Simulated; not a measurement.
# Zn2V4O8, r2SCAN: a self-consistent calculation at fixed positions

Program: an electronic-structure code (development build), plane waves with its own PAW datasets. The cell is a known structure type with other elements put in, at an estimated volume. It was generated, and needn't be a real material.

## Input

Lengths are in Å, energies in eV and positions fractional. Keys for the starting density, mixing and convergence are left out.

```yaml
crystal:
  lattice:
    - [0.0, 3.97479639, 3.97479639]
    - [3.97479639, 0.0, 3.97479639]
    - [3.97479639, 3.97479639, 0.0]
  atoms:
    - { symbol: Zn, position: [0.125, 0.125, 0.125] }
    - { symbol: Zn, position: [0.875, 0.875, 0.875] }
    - { symbol: V, position: [0.5, 0.5, 0.5] }
    - { symbol: V, position: [0.0, 0.5, 0.5] }
    - { symbol: V, position: [0.5, 0.5, 0.0] }
    - { symbol: V, position: [0.5, 0.0, 0.5] }
    - { symbol: O, position: [0.2639, 0.2639, 0.2639] }
    - { symbol: O, position: [0.2917, 0.7361, 0.7361] }
    - { symbol: O, position: [0.2639, 0.2639, 0.7083] }
    - { symbol: O, position: [0.7361, 0.2917, 0.7361] }
    - { symbol: O, position: [0.7083, 0.2639, 0.2639] }
    - { symbol: O, position: [0.7361, 0.7361, 0.7361] }
    - { symbol: O, position: [0.2639, 0.7083, 0.2639] }
    - { symbol: O, position: [0.7361, 0.7361, 0.2917] }
kpoints:
  mp_grid: { grid: [4, 4, 4], shift: [0.0, 0.0, 0.0] }
magnetization:
  spin_polarized: false
scf:
  occupations: { method: fermi_dirac }
  lower_state_search: "off"
hamiltonian:
  pseudopotentials: { kind: paw }
  xc: r2scan
basis:
  ecutwfc: 500
```

## Result

- Free energy: -22875.1614 eV per cell, -1633.9401 eV per atom (its zero depends on the PAW datasets)
- Energy extrapolated to zero smearing: -22874.9614 eV per cell
- Valence electrons: 124
- k-points at the start of the run: 8
- Spin: not polarised

Electrons near each atom are the smooth valence density's integral over a sphere (radii in Å: Zn 1.40, V 1.40, O 0.95). The spheres may overlap, only waves up to 11 Å⁻¹ are summed, and the values aren't ionic charges.

| Atom | Electrons |
|---|---|
| Zn 1 | 12.14 |
| Zn 2 | 12.14 |
| V 3 | 14.19 |
| V 4 | 14.19 |
| V 5 | 14.19 |
| V 6 | 14.19 |
| O 7 | 5.96 |
| O 8 | 5.96 |
| O 9 | 5.96 |
| O 10 | 5.96 |
| O 11 | 5.96 |
| O 12 | 5.96 |
| O 13 | 5.96 |
| O 14 | 5.96 |

Long-wave Fourier components of the smooth valence density, as its integral over the cell times exp(-iG·r), in electrons:

| h k l | d, Å | Re | Im |
|---|---|---|---|
| 0 0 1 | 4.590 | -12.2 | 0.00 |
| 0 1 0 | 4.590 | -12.2 | 0.00 |
| 1 0 0 | 4.590 | -12.2 | 0.00 |
| 1 1 1 | 4.590 | 12.2 | 0.00 |
| 0 1 -1 | 2.811 | 17.2 | 0.00 |
| 1 0 -1 | 2.811 | 17.2 | 0.00 |
| 1 1 2 | 2.811 | -17.2 | 0.00 |
| 1 2 1 | 2.811 | -17.2 | 0.00 |
| 1 -1 0 | 2.811 | 17.2 | 0.00 |
| 2 1 1 | 2.811 | -17.2 | 0.00 |
| 1 1 -1 | 2.397 | 23.0 | 0.00 |
| 1 2 0 | 2.397 | -23.0 | 0.00 |
| 2 1 0 | 2.397 | -23.0 | 0.00 |
| 2 2 1 | 2.397 | -23.0 | 0.00 |

This state isn't known to be the ground state.
